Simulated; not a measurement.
# BaSnAg2Se4, r2SCAN: a self-consistent calculation at fixed positions

Program: an electronic-structure code (development build), plane waves with its own PAW datasets. The cell is a known structure type with other elements put in, at an estimated volume. It was generated, and needn't be a real material.

## Input

Lengths are in Å, energies in eV and positions fractional. Keys for the starting density, mixing and convergence are left out.

```yaml
crystal:
  lattice:
    - [-3.635534, 4.14054, 3.496274]
    - [3.635534, -4.14054, 3.496274]
    - [3.635534, 4.14054, -3.496274]
  atoms:
    - { symbol: Ba, position: [0.0, 0.0, 0.0] }
    - { symbol: Sn, position: [0.5, 0.0, 0.5] }
    - { symbol: Ag, position: [0.2041, 0.5, 0.7041] }
    - { symbol: Ag, position: [0.7959, 0.5, 0.2959] }
    - { symbol: Se, position: [0.5335, 0.3959, 0.5262] }
    - { symbol: Se, position: [0.8697, 0.0073, 0.4738] }
    - { symbol: Se, position: [0.4665, 0.9927, 0.8624] }
    - { symbol: Se, position: [0.1303, 0.6041, 0.1376] }
kpoints:
  mp_grid: { grid: [4, 4, 4], shift: [0.0, 0.0, 0.0] }
magnetization:
  spin_polarized: false
scf:
  occupations: { method: methfessel_paxton, width: 0.0303 }
  lower_state_search: "off"
hamiltonian:
  pseudopotentials: { kind: paw }
  xc: r2scan
basis:
  ecutwfc: 500
```

## Result

- Free energy: -49130.0975 eV per cell, -6141.2622 eV per atom (its zero depends on the PAW datasets)
- Energy extrapolated to zero smearing: -49130.0975 eV per cell
- Valence electrons: 126
- k-points at the start of the run: 18
- Spin: not polarised

Electrons near each atom are the smooth valence density's integral over a sphere (radii in Å: Ba 1.40, Sn 1.40, Ag 1.40, Se 1.40). The spheres may overlap, only waves up to 11 Å⁻¹ are summed, and the values aren't ionic charges.

| Atom | Electrons |
|---|---|
| Ba 1 | 7.31 |
| Sn 2 | 12.51 |
| Ag 3 | 18.05 |
| Ag 4 | 18.05 |
| Se 5 | 15.20 |
| Se 6 | 15.20 |
| Se 7 | 15.20 |
| Se 8 | 15.20 |

Long-wave Fourier components of the smooth valence density, as its integral over the cell times exp(-iG·r), in electrons:

| h k l | d, Å | Re | Im |
|---|---|---|---|
| 1 -1 0 | 5.464 | -23.6 | 0.00 |
| 0 0 1 | 5.464 | -23.6 | 0.00 |
| 0 1 -1 | 5.343 | -3.49 | 0.00 |
| 1 0 0 | 5.343 | -3.49 | 0.00 |
| 0 1 0 | 5.040 | -9.33 | 0.00 |
| 1 0 -1 | 5.040 | -9.33 | 0.00 |
| 1 -1 1 | 4.141 | -36.5 | 0.00 |
| 1 -1 -1 | 3.635 | 5.07 | 0.00 |
| 1 1 -1 | 3.496 | 2.06 | 0.00 |
| 1 -2 1 | 3.199 | 32.0 | -35.0 |
| 2 -1 0 | 3.199 | 32.0 | 35.0 |
| 0 1 -2 | 3.199 | 32.0 | -35.0 |
| 1 0 1 | 3.199 | 32.0 | -35.0 |
| 1 -2 0 | 3.006 | 7.46 | 23.5 |

This state isn't known to be the ground state.
